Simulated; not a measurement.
# LaRbO2, RPBE: a self-consistent calculation at fixed positions

Program: an electronic-structure code (development build), plane waves with its own PAW datasets. The cell is strained, with displaced atoms. It was generated, and needn't be a real material.

## Input

Lengths are in Å, energies in eV and positions fractional. Keys for the starting density, mixing and convergence are left out.

```yaml
crystal:
  lattice:
    - [3.589045, -0.014499, -0.006648]
    - [-1.807079, 3.167043, 0.040332]
    - [-0.00327, -2.031703, 6.483785]
  atoms:
    - { symbol: La, position: [0.458702, 0.979271, 0.498645] }
    - { symbol: Rb, position: [0.009582, 0.002288, 0.987015] }
    - { symbol: O, position: [0.220574, 0.445865, 0.6567] }
    - { symbol: O, position: [0.810541, 0.528109, 0.33939] }
kpoints:
  mp_grid: { grid: [6, 6, 3], shift: [0.0, 0.0, 0.0] }
magnetization:
  spin_polarized: false
scf:
  occupations: { method: gaussian, width: 0.1391 }
  lower_state_search: "off"
hamiltonian:
  pseudopotentials: { kind: paw }
  xc: rpbe
basis:
  ecutwfc: 420
```

## Result

- Free energy: -10676.4844 eV per cell, -2669.1211 eV per atom (its zero depends on the PAW datasets)
- Energy extrapolated to zero smearing: -10676.4844 eV per cell
- Valence electrons: 32
- k-points at the start of the run: 56
- Spin: not polarised

Electrons near each atom are the smooth valence density's integral over a sphere (radii in Å: La 1.40, Rb 1.40, O 0.95). The spheres may overlap, only waves up to 11 Å⁻¹ are summed, and the values aren't ionic charges.

| Atom | Electrons |
|---|---|
| La 1 | 8.62 |
| Rb 2 | 7.51 |
| O 3 | 5.72 |
| O 4 | 5.73 |

Long-wave Fourier components of the smooth valence density, as the integral over the cell of the density times exp(-iG·r), in electrons:

| h k l | d, Å | Re | Im |
|---|---|---|---|
| 0 0 1 | 6.507 | -7.71 | 0.45 |
| 0 0 2 | 3.254 | 5.14 | 0.71 |
| 0 1 -1 | 3.107 | 2.95 | -0.74 |
| 1 -1 0 | 3.099 | -0.18 | -0.71 |
| 1 0 0 | 3.075 | 2.78 | -1.62 |
| 0 1 0 | 3.026 | -0.57 | -0.26 |
| 1 -1 1 | 2.969 | 0.66 | 1.96 |
| 1 0 -1 | 2.956 | -0.73 | 1.38 |
| 1 -1 -1 | 2.653 | 13.9 | -1.43 |
| 1 0 1 | 2.633 | 12.1 | 0.44 |
| 0 1 -2 | 2.624 | 11.9 | 0.06 |
| 0 1 1 | 2.484 | 6.04 | 0.36 |
| 1 -1 2 | 2.426 | 7.25 | -1.13 |
| 1 0 -2 | 2.423 | 6.05 | -2.00 |

This state isn't known to be the ground state.
